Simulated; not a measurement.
# Mo8Al8B8, a composed functional: a self-consistent calculation at fixed positions

Program: an electronic-structure code (development build), plane waves with its own PAW datasets. The cell is a crystal's, with a point defect. It was generated, and needn't be a real material.

## Input

Lengths are in Å, energies in eV and positions fractional. Keys for the starting density, mixing and convergence are left out.

```yaml
crystal:
  lattice:
    - [6.329281, 0.037854, 0.044719]
    - [1.519523, -6.841307, -2.965926]
    - [-0.043188, 0.104343, -6.18942]
  atoms:
    - { symbol: Mo, position: [0.040753, 0.823642, 0.458166] }
    - { symbol: Mo, position: [0.060877, 0.820113, 0.957552] }
    - { symbol: Mo, position: [0.549769, 0.826839, 0.463326] }
    - { symbol: Mo, position: [0.556715, 0.82807, 0.970044] }
    - { symbol: Mo, position: [0.460491, 0.18103, 0.029088] }
    - { symbol: Mo, position: [0.481008, 0.179698, 0.524078] }
    - { symbol: Mo, position: [0.961983, 0.185222, 0.027839] }
    - { symbol: Mo, position: [0.960024, 0.192974, 0.51689] }
    - { symbol: Al, position: [0.171629, 0.397049, 0.178858] }
    - { symbol: Al, position: [0.164177, 0.379257, 0.689384] }
    - { symbol: Al, position: [0.666852, 0.387283, 0.161548] }
    - { symbol: Al, position: [0.635582, 0.413502, 0.687411] }
    - { symbol: B, position: [0.352121, 0.601295, 0.315517] }
    - { symbol: Al, position: [0.32726, 0.604156, 0.809197] }
    - { symbol: Al, position: [0.844734, 0.609774, 0.349584] }
    - { symbol: Al, position: [0.843924, 0.614785, 0.833266] }
    - { symbol: B, position: [0.224117, 0.067956, 0.331906] }
    - { symbol: B, position: [0.221487, 0.057841, 0.860763] }
    - { symbol: B, position: [0.755093, 0.061312, 0.355232] }
    - { symbol: B, position: [0.734049, 0.050551, 0.86365] }
    - { symbol: Al, position: [0.273454, 0.911713, 0.145509] }
    - { symbol: B, position: [0.269662, 0.938614, 0.659518] }
    - { symbol: B, position: [0.762665, 0.92341, 0.163847] }
    - { symbol: B, position: [0.770249, 0.915103, 0.647803] }
kpoints:
  mp_grid: { grid: [3, 3, 3], shift: [0.0, 0.5, 0.0] }
magnetization:
  spin_polarized: false
scf:
  occupations: { method: gaussian, width: 0.1363 }
  lower_state_search: "off"
hamiltonian:
  pseudopotentials: { kind: paw }
  xc: { exchange: r2scan, correlation: pbe }
basis:
  ecutwfc: 500
```

## Result

- Free energy: -45313.4069 eV per cell, -1888.0586 eV per atom (its zero depends on the PAW datasets)
- Energy extrapolated to zero smearing: -45313.3844 eV per cell
- Valence electrons: 160
- k-points at the start of the run: 14
- Spin: not polarised

Electrons near each atom are the smooth valence density's integral over a sphere (radii in Å: Mo 1.40, Al 1.40, B 1.15). The spheres may overlap, only waves up to 11 Å⁻¹ are summed, and the values aren't ionic charges.

| Atom | Electrons |
|---|---|
| Mo 1 | 13.22 |
| Mo 2 | 13.28 |
| Mo 3 | 13.19 |
| Mo 4 | 13.30 |
| Mo 5 | 13.16 |
| Mo 6 | 12.95 |
| Mo 7 | 13.15 |
| Mo 8 | 12.99 |
| Al 9 | 2.55 |
| Al 10 | 2.63 |
| Al 11 | 2.62 |
| Al 12 | 2.51 |
| B 13 | 2.48 |
| Al 14 | 2.63 |
| Al 15 | 2.63 |
| Al 16 | 2.70 |
| B 17 | 3.37 |
| B 18 | 3.66 |
| B 19 | 3.52 |
| B 20 | 3.36 |
| Al 21 | 4.82 |
| B 22 | 3.25 |
| B 23 | 3.47 |
| B 24 | 3.46 |

Long-wave Fourier components of the smooth valence density, as the integral over the cell of the density times exp(-iG·r), in electrons:

| h k l | d, Å | Re | Im |
|---|---|---|---|
| 0 1 0 | 6.900 | 46.2 | -0.05 |
| 1 0 0 | 6.185 | -0.05 | 1.61 |
| 0 0 1 | 5.718 | 0.17 | -1.72 |
| 0 1 1 | 5.575 | -0.31 | -0.59 |
| 1 1 0 | 5.184 | -0.38 | 1.50 |
| 1 0 -1 | 4.410 | -0.64 | -2.35 |
| 1 1 1 | 4.316 | -0.51 | -1.36 |
| 1 -1 0 | 4.185 | -1.06 | 1.85 |
| 1 0 1 | 4.015 | 0.34 | -1.92 |
| 1 -1 -1 | 3.986 | -1.98 | -0.32 |
| 0 1 -1 | 3.753 | 1.09 | -0.26 |
| 0 2 1 | 3.632 | -1.42 | 0.90 |
| 1 1 -1 | 3.494 | -0.84 | -0.28 |
| 0 2 0 | 3.450 | -34.9 | 2.28 |

This state isn't known to be the ground state.
